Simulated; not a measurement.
# V2Cl2O2, HSE06: a self-consistent calculation at fixed positions

Program: an electronic-structure code (development build), plane waves with its own PAW datasets. The cell is strained, with displaced atoms. It was generated, and needn't be a real material.

## Input

Lengths are in Å, energies in eV and positions fractional. Keys for the starting density, mixing and convergence are left out.

```yaml
crystal:
  lattice:
    - [3.771875, -0.055516, 0.011848]
    - [-0.048466, 3.300938, -0.023814]
    - [0.024792, -0.057082, 8.012276]
  atoms:
    - { symbol: V, position: [0.026103, 0.479448, 0.126371], spin: 2.0 }
    - { symbol: V, position: [0.487294, 0.980292, 0.894362], spin: -2.0 }
    - { symbol: Cl, position: [0.9803, 0.047292, 0.32737] }
    - { symbol: Cl, position: [0.471966, 0.511051, 0.688614] }
    - { symbol: O, position: [0.989099, 0.008111, 0.937091] }
    - { symbol: O, position: [0.526161, 0.475255, 0.055372] }
kpoints:
  mp_grid: { grid: [5, 6, 3], shift: [0, 0, 0] }
magnetization:
  spin_polarized: true
scf:
  occupations: { method: fermi_dirac }
hamiltonian:
  pseudopotentials: { kind: paw }
  xc: hse06
basis:
  ecutwfc: 420
```

## Result

- Free energy: -9124.6016 eV per cell, -1520.7669 eV per atom (its zero depends on the PAW datasets)
- Energy extrapolated to zero smearing: -9124.6015 eV per cell
- Valence electrons: 52
- k-points at the start of the run: 46
- Spin: collinear
- Total spin moment of the cell: about 0.0 μB

Electrons near each atom are the smooth valence density's integral over a sphere (radii in Å: V 1.40, Cl 1.28, O 0.95). The spheres may overlap, only waves up to 11 Å⁻¹ are summed, and the values aren't ionic charges. The spin moments are the program's own, from other spheres that don't overlap.

| Atom | Electrons | Spin moment, μB |
|---|---|---|
| V 1 | 12.47 | 1.52 |
| V 2 | 12.72 | -1.48 |
| Cl 3 | 6.34 | 0.00 |
| Cl 4 | 6.33 | 0.00 |
| O 5 | 5.80 | -0.01 |
| O 6 | 5.81 | -0.01 |

Long-wave Fourier components of the smooth valence density, as its integral over the cell times exp(-iG·r), in electrons:

| h k l | d, Å | Re | Im |
|---|---|---|---|
| 0 0 1 | 8.011 | 23.2 | -0.56 |
| 0 0 2 | 4.006 | 3.63 | 0.67 |
| 1 0 0 | 3.771 | -0.01 | -1.35 |
| 1 0 1 | 3.419 | -0.57 | -16.1 |
| 1 0 -1 | 3.404 | -1.90 | 15.1 |
| 0 1 0 | 3.300 | -0.11 | -1.94 |
| 0 1 -1 | 3.066 | 3.21 | -8.19 |
| 0 1 1 | 3.036 | -2.27 | 7.33 |
| 1 0 2 | 2.754 | -2.89 | -4.14 |
| 1 0 -2 | 2.737 | -0.74 | 5.69 |
| 0 0 3 | 2.671 | 0.58 | 1.14 |
| 0 1 -2 | 2.565 | 3.37 | -23.6 |
| 0 1 2 | 2.529 | 0.83 | 23.2 |
| 1 -1 0 | 2.520 | -1.45 | 3.36 |

This state isn't known to be the ground state. A hybrid can settle in a wrong state on a partly filled d or f shell, so these values are doubtful.
